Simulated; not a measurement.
# Co2F6Na2, r2SCAN +U: a self-consistent calculation at fixed positions

Program: an electronic-structure code (development build), plane waves with its own PAW datasets. The cell is a known structure type with other elements put in, at an estimated volume. It was generated, and needn't be a real material.

## Input

Lengths are in Å, energies in eV and positions fractional. Keys for the starting density, mixing and convergence are left out.

```yaml
crystal:
  lattice:
    - [0.0, 4.14894507, 4.14894507]
    - [4.14894507, 0.0, 4.14894507]
    - [4.14894507, 4.14894507, 0.0]
  symmetry: { detect: false, time_reversal: true }
  atoms:
    - { symbol: Co, position: [0.0, 0.0, 0.0], spin: 3.0 }
    - { symbol: Co, position: [0.5, 0.5, 0.5], spin: -3.0 }
    - { symbol: F, position: [0.75, 0.25, 0.25] }
    - { symbol: F, position: [0.25, 0.75, 0.75] }
    - { symbol: F, position: [0.25, 0.75, 0.25] }
    - { symbol: F, position: [0.75, 0.25, 0.75] }
    - { symbol: F, position: [0.25, 0.25, 0.75] }
    - { symbol: F, position: [0.75, 0.75, 0.25] }
    - { symbol: Na, position: [0.25, 0.25, 0.25] }
    - { symbol: Na, position: [0.75, 0.75, 0.75] }
kpoints:
  mp_grid: { grid: [4, 4, 4], shift: [0.0, 0.0, 0.0] }
magnetization:
  spin_polarized: true
scf:
  occupations: { method: gaussian, width: 0.0274 }
hamiltonian:
  pseudopotentials: { kind: paw }
  xc: r2scan
  hubbard:
    projectors: all-electron-ortho-atomic
    sites: [{ species: Co, l: d, u_eff: 6.05 }]
basis:
  ecutwfc: 500
```

## Result

- Free energy: -18104.6490 eV per cell, -1810.4649 eV per atom (its zero depends on the PAW datasets)
- Energy extrapolated to zero smearing: -18104.6490 eV per cell
- Valence electrons: 94
- k-points at the start of the run: 36
- Spin: collinear
- Total spin moment of the cell: about 0.0 μB

Electrons near each atom are the smooth valence density's integral over a sphere (radii in Å: Co 1.39, F 0.96, Na 1.40). The spheres may overlap, only waves up to 11 Å⁻¹ are summed, and the values aren't ionic charges. The spin moments are the program's own, from other spheres that don't overlap.

| Atom | Electrons | Spin moment, μB |
|---|---|---|
| Co 1 | 16.14 | 2.69 |
| Co 2 | 16.14 | -2.69 |
| F 3 | 6.74 | 0.00 |
| F 4 | 6.74 | 0.00 |
| F 5 | 6.74 | 0.00 |
| F 6 | 6.74 | 0.00 |
| F 7 | 6.74 | 0.00 |
| F 8 | 6.74 | 0.00 |
| Na 9 | 8.07 | 0.00 |
| Na 10 | 8.07 | 0.00 |

Long-wave Fourier components of the smooth valence density, as the integral over the cell of the density times exp(-iG·r), in electrons:

| h k l | d, Å | Re | Im |
|---|---|---|---|
| 0 1 1 | 4.149 | 25.8 | 0.00 |
| 1 0 1 | 4.149 | 25.8 | 0.00 |
| 1 1 0 | 4.149 | 25.8 | 0.00 |
| 0 1 -1 | 2.934 | 26.6 | 0.00 |
| 1 0 -1 | 2.934 | 26.6 | 0.00 |
| 1 1 2 | 2.934 | 26.6 | 0.00 |
| 1 2 1 | 2.934 | 26.7 | 0.00 |
| 1 -1 0 | 2.934 | 26.6 | 0.00 |
| 2 1 1 | 2.934 | 26.6 | 0.00 |
| 0 1 2 | 2.502 | -0.04 | 0.00 |
| 0 2 1 | 2.502 | 0.02 | 0.00 |
| 1 1 -1 | 2.502 | 0.04 | 0.00 |
| 1 2 0 | 2.502 | 0.02 | 0.00 |
| 1 2 2 | 2.502 | -0.02 | 0.00 |

This state isn't known to be the ground state.
